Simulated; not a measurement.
# Ge2ThRu2, r2SCANh: a self-consistent calculation at fixed positions

Program: an electronic-structure code (development build), plane waves with its own PAW datasets. The cell is strained, with displaced atoms. It was generated, and needn't be a real material.

## Input

Lengths are in Å, energies in eV and positions fractional. Keys for the starting density, mixing and convergence are left out.

```yaml
crystal:
  lattice:
    - [0.00835, 4.383897, -0.024559]
    - [4.376515, 0.00835, 0.000507]
    - [2.191841, 2.224755, -5.089449]
  atoms:
    - { symbol: Ge, position: [0.451922, 0.423585, 0.271792] }
    - { symbol: Ge, position: [0.665795, 0.634344, 0.760355] }
    - { symbol: Th, position: [0.962684, 0.03626, 0.012608] }
    - { symbol: Ru, position: [0.819985, 0.277638, 0.515505] }
    - { symbol: Ru, position: [0.264757, 0.816392, 0.443898] }
kpoints:
  mp_grid: { grid: [3, 3, 2], shift: [0, 0, 0] }
magnetization:
  spin_polarized: false
scf:
  occupations: { method: fermi_dirac, width: 0.1352 }
hamiltonian:
  pseudopotentials: { kind: paw }
  xc: r2scanh
basis:
  ecutwfc: 500
```

## Result

The hybrid ran on the mesh above. Its free energy and density were then corrected to a 5×5×4 mesh, by adding the change that an r2SCAN run showed between the two meshes.

- Free energy: -33630.7078 eV per cell, -6726.1416 eV per atom (its zero depends on the PAW datasets)
- Valence electrons: 72
- k-points at the start of the run: 10
- Spin: not polarised

Electrons near each atom are the smooth valence density's integral over a sphere (radii in Å: Ge 1.40, Th 1.40, Ru 1.40). The spheres may overlap, only waves up to 11 Å⁻¹ are summed, and the values aren't ionic charges.

| Atom | Electrons |
|---|---|
| Ge 1 | 13.55 |
| Ge 2 | 13.25 |
| Th 3 | 8.47 |
| Ru 4 | 15.27 |
| Ru 5 | 15.33 |

Long-wave Fourier components of the smooth valence density, as the integral over the cell of the density times exp(-iG·r), in electrons:

| h k l | d, Å | Re | Im |
|---|---|---|---|
| 0 0 1 | 5.077 | -19.0 | -3.88 |
| 1 0 1 | 4.041 | -15.2 | 8.32 |
| 0 1 0 | 4.019 | -8.58 | 0.97 |
| 0 1 1 | 4.019 | -4.28 | 1.36 |
| 1 0 0 | 4.008 | -6.44 | 6.69 |
| 1 1 1 | 3.103 | 1.61 | -3.73 |
| 1 -1 0 | 3.091 | 3.81 | -2.45 |
| 1 0 2 | 2.694 | 25.6 | -7.94 |
| 0 1 -1 | 2.678 | 9.02 | 1.05 |
| 0 1 2 | 2.677 | 11.0 | -6.49 |
| 1 0 -1 | 2.665 | 14.8 | -2.52 |
| 1 1 2 | 2.657 | 13.1 | -1.19 |
| 1 -1 1 | 2.650 | 16.7 | 3.46 |
| 1 1 0 | 2.639 | 20.6 | -11.2 |

This state isn't known to be the ground state.
